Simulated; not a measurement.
# Ta4N4, r2SCAN: a self-consistent calculation at fixed positions

Program: an electronic-structure code (development build), plane waves with its own PAW datasets. The cell is disordered. It was generated, and needn't be a real material.

## Input

Lengths are in Å, energies in eV and positions fractional. Keys for the starting density, mixing and convergence are left out.

```yaml
crystal:
  lattice:
    - [4.527141, 0.862861, 0.054033]
    - [-0.24248, 4.42805, 0.234241]
    - [-0.389187, -0.784971, 4.556383]
  atoms:
    - { symbol: Ta, position: [0.101122, 0.291812, 0.873651] }
    - { symbol: Ta, position: [0.643634, 0.137126, 0.105706] }
    - { symbol: Ta, position: [0.327707, 0.900258, 0.456068] }
    - { symbol: Ta, position: [0.86267, 0.606212, 0.424855] }
    - { symbol: "N", position: [0.903087, 0.730741, 0.991511] }
    - { symbol: "N", position: [0.612255, 0.61107, 0.811547] }
    - { symbol: "N", position: [0.556958, 0.324281, 0.544855] }
    - { symbol: "N", position: [0.272446, 0.353694, 0.323638] }
kpoints:
  mp_grid: { grid: [4, 4, 4], shift: [0.5, 0.5, 0.0] }
magnetization:
  spin_polarized: false
scf:
  occupations: { method: cold, width: 0.0114 }
  lower_state_search: "off"
hamiltonian:
  pseudopotentials: { kind: paw }
  xc: r2scan
basis:
  ecutwfc: 500
```

## Result

- Free energy: -41307.4737 eV per cell, -5163.4342 eV per atom (its zero depends on the PAW datasets)
- Energy extrapolated to zero smearing: -41307.4736 eV per cell
- Valence electrons: 72
- k-points at the start of the run: 32
- Spin: not polarised

Electrons near each atom are the smooth valence density's integral over a sphere (radii in Å: Ta 1.40, N 1.02). The spheres may overlap, only waves up to 11 Å⁻¹ are summed, and the values aren't ionic charges.

| Atom | Electrons |
|---|---|
| Ta 1 | 11.67 |
| Ta 2 | 11.84 |
| Ta 3 | 11.65 |
| Ta 4 | 11.92 |
| N 5 | 5.07 |
| N 6 | 4.93 |
| N 7 | 5.09 |
| N 8 | 5.21 |

Long-wave Fourier components of the smooth valence density, as its integral over the cell times exp(-iG·r), in electrons:

| h k l | d, Å | Re | Im |
|---|---|---|---|
| 0 0 1 | 4.592 | -3.53 | -4.56 |
| 1 0 0 | 4.550 | -0.67 | 3.07 |
| 0 1 0 | 4.379 | -3.99 | -4.98 |
| 1 0 -1 | 3.386 | 2.92 | 3.04 |
| 1 1 0 | 3.370 | -12.6 | -2.13 |
| 0 1 -1 | 3.340 | 1.95 | -4.67 |
| 1 0 1 | 3.097 | 6.35 | 8.36 |
| 0 1 1 | 3.022 | 3.23 | -11.8 |
| 1 -1 0 | 2.977 | -2.39 | -7.67 |
| 1 1 -1 | 2.923 | -9.60 | 5.94 |
| 1 1 1 | 2.549 | 6.52 | 7.54 |
| 1 -1 1 | 2.509 | -1.06 | 16.4 |
| 1 -1 -1 | 2.487 | 6.76 | 3.46 |
| 0 0 2 | 2.296 | 8.92 | 8.83 |

This state isn't known to be the ground state.
